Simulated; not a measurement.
# Sn2Tl2, a composed functional: a self-consistent calculation at fixed positions

Program: an electronic-structure code (development build), plane waves with its own PAW datasets. The cell is a crystal's, with a point defect. It was generated, and needn't be a real material.

## Input

Lengths are in Å, energies in eV and positions fractional. Keys for the starting density, mixing and convergence are left out.

```yaml
crystal:
  lattice:
    - [0.004524, 4.980794, -0.002397]
    - [5.005768, 0.004524, -0.062105]
    - [2.583142, 2.49567, -6.378315]
  atoms:
    - { symbol: Sn, position: [0.405036, 0.386805, 0.231046] }
    - { symbol: Sn, position: [0.64027, 0.630658, 0.753759] }
    - { symbol: Tl, position: [0.772137, 0.233472, 0.511231] }
    - { symbol: Tl, position: [0.21851, 0.736065, 0.512575] }
kpoints:
  mp_grid: { grid: [4, 4, 3], shift: [0.0, 0.0, 0.5] }
magnetization:
  spin_polarized: false
scf:
  occupations: { method: fermi_dirac }
  lower_state_search: "off"
hamiltonian:
  pseudopotentials: { kind: paw }
  xc: { exchange: { slater: 0.45, rpbe: 0.55 }, correlation: pbe }
basis:
  ecutwfc: 420
```

## Result

- Free energy: -34425.5899 eV per cell, -8606.3975 eV per atom (its zero depends on the PAW datasets)
- Energy extrapolated to zero smearing: -34425.5615 eV per cell
- Valence electrons: 54
- k-points at the start of the run: 26
- Spin: not polarised

Electrons near each atom are the smooth valence density's integral over a sphere (radii in Å: Sn 1.40, Tl 1.40). The spheres may overlap, only waves up to 11 Å⁻¹ are summed, and the values aren't ionic charges.

| Atom | Electrons |
|---|---|
| Sn 1 | 12.12 |
| Sn 2 | 12.23 |
| Tl 3 | 11.32 |
| Tl 4 | 11.33 |

Long-wave Fourier components of the smooth valence density, as its integral over the cell times exp(-iG·r), in electrons:

| h k l | d, Å | Re | Im |
|---|---|---|---|
| 0 0 1 | 6.345 | -20.3 | 1.73 |
| 0 1 1 | 4.695 | -16.3 | 0.09 |
| 1 0 1 | 4.638 | -18.7 | 1.60 |
| 1 0 0 | 4.635 | -12.5 | 2.37 |
| 0 1 0 | 4.617 | -15.3 | 0.88 |
| 1 1 1 | 3.534 | 2.33 | -3.53 |
| 1 -1 0 | 3.527 | 2.52 | -0.56 |
| 0 1 2 | 3.271 | 11.0 | 0.40 |
| 1 0 2 | 3.225 | 13.3 | -0.83 |
| 1 0 -1 | 3.223 | 7.98 | -2.27 |
| 0 1 -1 | 3.192 | 10.9 | -1.12 |
| 0 0 2 | 3.172 | -2.30 | -3.77 |
| 1 1 2 | 3.111 | 15.4 | -0.48 |
| 1 -1 -1 | 3.105 | 15.7 | -0.11 |

This state isn't known to be the ground state.
